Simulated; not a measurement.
# Ag2Te4Sb2, PBE: a self-consistent calculation at fixed positions

Program: an electronic-structure code (development build), plane waves with its own PAW datasets. The cell is a known structure type with other elements put in, at an estimated volume. It was generated, and needn't be a real material.

## Input

Lengths are in Å, energies in eV and positions fractional. Keys for the starting density, mixing and convergence are left out.

```yaml
crystal:
  lattice:
    - [0.0, 6.443386, 0.0]
    - [6.443386, 0.0, 0.0]
    - [3.221693, 3.221693, -6.117528]
  atoms:
    - { symbol: Ag, position: [0.0, 0.0, 0.0] }
    - { symbol: Ag, position: [0.75, 0.25, 0.5] }
    - { symbol: Te, position: [0.375, 0.385, 0.75] }
    - { symbol: Te, position: [0.615, 0.125, 0.25] }
    - { symbol: Te, position: [0.875, 0.865, 0.75] }
    - { symbol: Te, position: [0.135, 0.625, 0.25] }
    - { symbol: Sb, position: [0.5, 0.5, 0.0] }
    - { symbol: Sb, position: [0.25, 0.75, 0.5] }
kpoints:
  mp_grid: { grid: [3, 3, 3], shift: [0.0, 0.0, 0.0] }
magnetization:
  spin_polarized: false
scf:
  occupations: { method: fermi_dirac, width: 0.1071 }
  lower_state_search: "off"
hamiltonian:
  pseudopotentials: { kind: paw }
  xc: pbe
basis:
  ecutwfc: 420
```

## Result

- Free energy: -56067.2798 eV per cell, -7008.4100 eV per atom (its zero depends on the PAW datasets)
- Energy extrapolated to zero smearing: -56067.2355 eV per cell
- Valence electrons: 132
- k-points at the start of the run: 6
- Spin: not polarised

Electrons near each atom are the smooth valence density's integral over a sphere (radii in Å: Ag 1.40, Te 1.40, Sb 1.40). The spheres may overlap, only waves up to 11 Å⁻¹ are summed, and the values aren't ionic charges.

| Atom | Electrons |
|---|---|
| Ag 1 | 18.06 |
| Ag 2 | 18.06 |
| Te 3 | 14.24 |
| Te 4 | 14.24 |
| Te 5 | 14.24 |
| Te 6 | 14.24 |
| Sb 7 | 13.22 |
| Sb 8 | 13.22 |

Long-wave Fourier components of the smooth valence density, as the integral over the cell of the density times exp(-iG·r), in electrons:

| h k l | d, Å | Re | Im |
|---|---|---|---|
| 0 1 0 | 5.701 | 3.07 | -3.07 |
| 0 1 1 | 5.701 | 3.07 | 3.07 |
| 1 0 0 | 5.701 | 3.07 | 3.07 |
| 1 0 1 | 5.701 | 3.07 | -3.07 |
| 1 1 0 | 3.654 | 48.9 | 43.6 |
| 1 1 2 | 3.654 | 48.9 | -43.6 |
| 1 -1 1 | 3.654 | 48.9 | 43.6 |
| 1 -1 -1 | 3.654 | 48.9 | -43.6 |
| 0 1 2 | 3.446 | 4.98 | -4.98 |
| 0 1 -1 | 3.446 | 4.98 | 4.98 |
| 1 0 2 | 3.446 | 4.98 | 4.98 |
| 1 0 -1 | 3.446 | 4.98 | -4.98 |
| 0 2 1 | 3.222 | 5.55 | 0.00 |
| 2 0 1 | 3.222 | 5.55 | 0.00 |

This state isn't known to be the ground state.
